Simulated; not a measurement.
# Sb2Cd2Cl2S4, RPBE: a self-consistent calculation at fixed positions

Program: an electronic-structure code (development build), plane waves with its own PAW datasets. The cell is a known structure type with other elements put in, at an estimated volume. It was generated, and needn't be a real material.

## Input

Lengths are in Å, energies in eV and positions fractional. Keys for the starting density, mixing and convergence are left out.

```yaml
crystal:
  lattice:
    - [0.0, 3.863526, 0.0]
    - [6.357963, -1.931763, 0.0]
    - [0.183938, 0.0, -9.493394]
  atoms:
    - { symbol: Sb, position: [0.28673, 0.57346, 0.31185] }
    - { symbol: Sb, position: [0.71327, 0.42654, 0.68815] }
    - { symbol: Cd, position: [0.0, 0.0, 0.0] }
    - { symbol: Cd, position: [0.0, 0.0, 0.5] }
    - { symbol: Cl, position: [0.36487, 0.72974, 0.92411] }
    - { symbol: Cl, position: [0.63513, 0.27026, 0.07589] }
    - { symbol: S, position: [0.35424, 0.70848, 0.54971] }
    - { symbol: S, position: [0.64576, 0.29152, 0.45029] }
    - { symbol: S, position: [0.91539, 0.83078, 0.25877] }
    - { symbol: S, position: [0.08461, 0.16922, 0.74123] }
kpoints:
  mp_grid: { grid: [5, 3, 2], shift: [0.5, 0.5, 0.5] }
magnetization:
  spin_polarized: false
scf:
  occupations: { method: fermi_dirac, width: 0.0462 }
  lower_state_search: "off"
hamiltonian:
  pseudopotentials: { kind: paw }
  xc: rpbe
basis:
  ecutwfc: 420
```

## Result

- Free energy: -35305.7448 eV per cell, -3530.5745 eV per atom (its zero depends on the PAW datasets)
- Energy extrapolated to zero smearing: -35305.7448 eV per cell
- Valence electrons: 108
- k-points at the start of the run: 15
- Spin: not polarised

Electrons near each atom are the smooth valence density's integral over a sphere (radii in Å: Sb 1.40, Cd 1.40, Cl 1.28, S 1.32). The spheres may overlap, only waves up to 11 Å⁻¹ are summed, and the values aren't ionic charges.

| Atom | Electrons |
|---|---|
| Sb 1 | 12.98 |
| Sb 2 | 12.98 |
| Cd 3 | 18.57 |
| Cd 4 | 18.73 |
| Cl 5 | 6.20 |
| Cl 6 | 6.20 |
| S 7 | 5.39 |
| S 8 | 5.39 |
| S 9 | 5.39 |
| S 10 | 5.39 |

Long-wave Fourier components of the smooth valence density, as its integral over the cell times exp(-iG·r), in electrons:

| h k l | d, Å | Re | Im |
|---|---|---|---|
| 0 0 1 | 9.493 | -10.0 | 0.00 |
| 0 1 0 | 6.357 | 13.6 | 0.00 |
| 0 1 1 | 5.330 | 19.1 | 0.00 |
| 0 1 -1 | 5.235 | -1.16 | 0.00 |
| 0 0 2 | 4.747 | 21.5 | 0.00 |
| 0 1 2 | 3.839 | 27.6 | 0.00 |
| 0 1 -2 | 3.768 | 48.5 | 0.00 |
| 1 0 0 | 3.697 | 21.4 | 0.00 |
| 1 -1 0 | 3.697 | 21.4 | 0.00 |
| 1 0 1 | 3.451 | -9.67 | 0.00 |
| 1 -1 -1 | 3.451 | -9.67 | 0.00 |
| 1 0 -1 | 3.438 | 9.94 | 0.00 |
| 1 -1 1 | 3.438 | 9.94 | 0.00 |
| 0 2 0 | 3.178 | 23.5 | 0.00 |

This state isn't known to be the ground state.
